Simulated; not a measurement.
# Cs2NaCrF6, r2SCAN: a self-consistent calculation at fixed positions

Program: an electronic-structure code (development build), plane waves with its own PAW datasets. The cell is disordered. It was generated, and needn't be a real material.

## Input

Lengths are in Å, energies in eV and positions fractional. Keys for the starting density, mixing and convergence are left out.

```yaml
crystal:
  lattice:
    - [6.468807, -0.697518, -0.012675]
    - [-0.670005, 5.073388, 0.245412]
    - [0.160965, 0.202685, 5.267734]
  atoms:
    - { symbol: Cs, position: [0.572387, 0.767103, 0.166597] }
    - { symbol: Cs, position: [0.016519, 0.430068, 0.005475] }
    - { symbol: Na, position: [0.896344, 0.928977, 0.633283] }
    - { symbol: Cr, position: [0.553441, 0.307174, 0.622322] }
    - { symbol: F, position: [0.104753, 0.970737, 0.281229] }
    - { symbol: F, position: [0.591721, 0.280451, 0.064431] }
    - { symbol: F, position: [0.864733, 0.456505, 0.48243] }
    - { symbol: F, position: [0.376276, 0.168469, 0.232137] }
    - { symbol: F, position: [0.250302, 0.072705, 0.912657] }
    - { symbol: F, position: [0.114999, 0.546821, 0.493475] }
kpoints:
  mp_grid: { grid: [3, 4, 4], shift: [0.0, 0.0, 0.0] }
magnetization:
  spin_polarized: false
scf:
  occupations: { method: methfessel_paxton, width: 0.034 }
  lower_state_search: "off"
hamiltonian:
  pseudopotentials: { kind: paw }
  xc: r2scan
total_charge: 2
basis:
  ecutwfc: 500
```

## Result

- Free energy: -21102.9749 eV per cell, -2110.2975 eV per atom (its zero depends on the PAW datasets)
- Energy extrapolated to zero smearing: -21102.9750 eV per cell
- Valence electrons: 81
- k-points at the start of the run: 26
- Spin: not polarised

Electrons near each atom are the smooth valence density's integral over a sphere (radii in Å: Cs 1.40, Na 1.40, Cr 1.40, F 0.96). The spheres may overlap, only waves up to 11 Å⁻¹ are summed, and the values aren't ionic charges.

| Atom | Electrons |
|---|---|
| Cs 1 | 6.66 |
| Cs 2 | 6.69 |
| Na 3 | 8.17 |
| Cr 4 | 12.44 |
| F 5 | 6.53 |
| F 6 | 6.66 |
| F 7 | 6.66 |
| F 8 | 6.52 |
| F 9 | 6.61 |
| F 10 | 6.59 |

Long-wave Fourier components of the smooth valence density, as its integral over the cell times exp(-iG·r), in electrons:

| h k l | d, Å | Re | Im |
|---|---|---|---|
| 1 0 0 | 6.316 | 0.16 | -0.24 |
| 0 0 1 | 5.251 | -6.46 | -4.33 |
| 0 1 0 | 4.958 | 0.03 | -17.5 |
| 1 -1 0 | 4.451 | 0.15 | -24.9 |
| 1 0 1 | 4.130 | -15.5 | -5.62 |
| 1 0 -1 | 3.951 | -1.96 | -8.94 |
| 0 1 1 | 3.779 | 11.9 | -5.81 |
| 1 1 0 | 3.513 | -0.51 | 6.67 |
| 1 -1 -1 | 3.481 | 2.23 | -0.23 |
| 0 1 -1 | 3.453 | 5.98 | -1.08 |
| 1 -1 1 | 3.316 | 1.98 | 3.24 |
| 2 0 0 | 3.158 | 12.4 | -7.79 |
| 1 1 1 | 3.048 | -13.8 | -5.34 |
| 2 -1 0 | 3.010 | -4.86 | 11.1 |

This state isn't known to be the ground state.
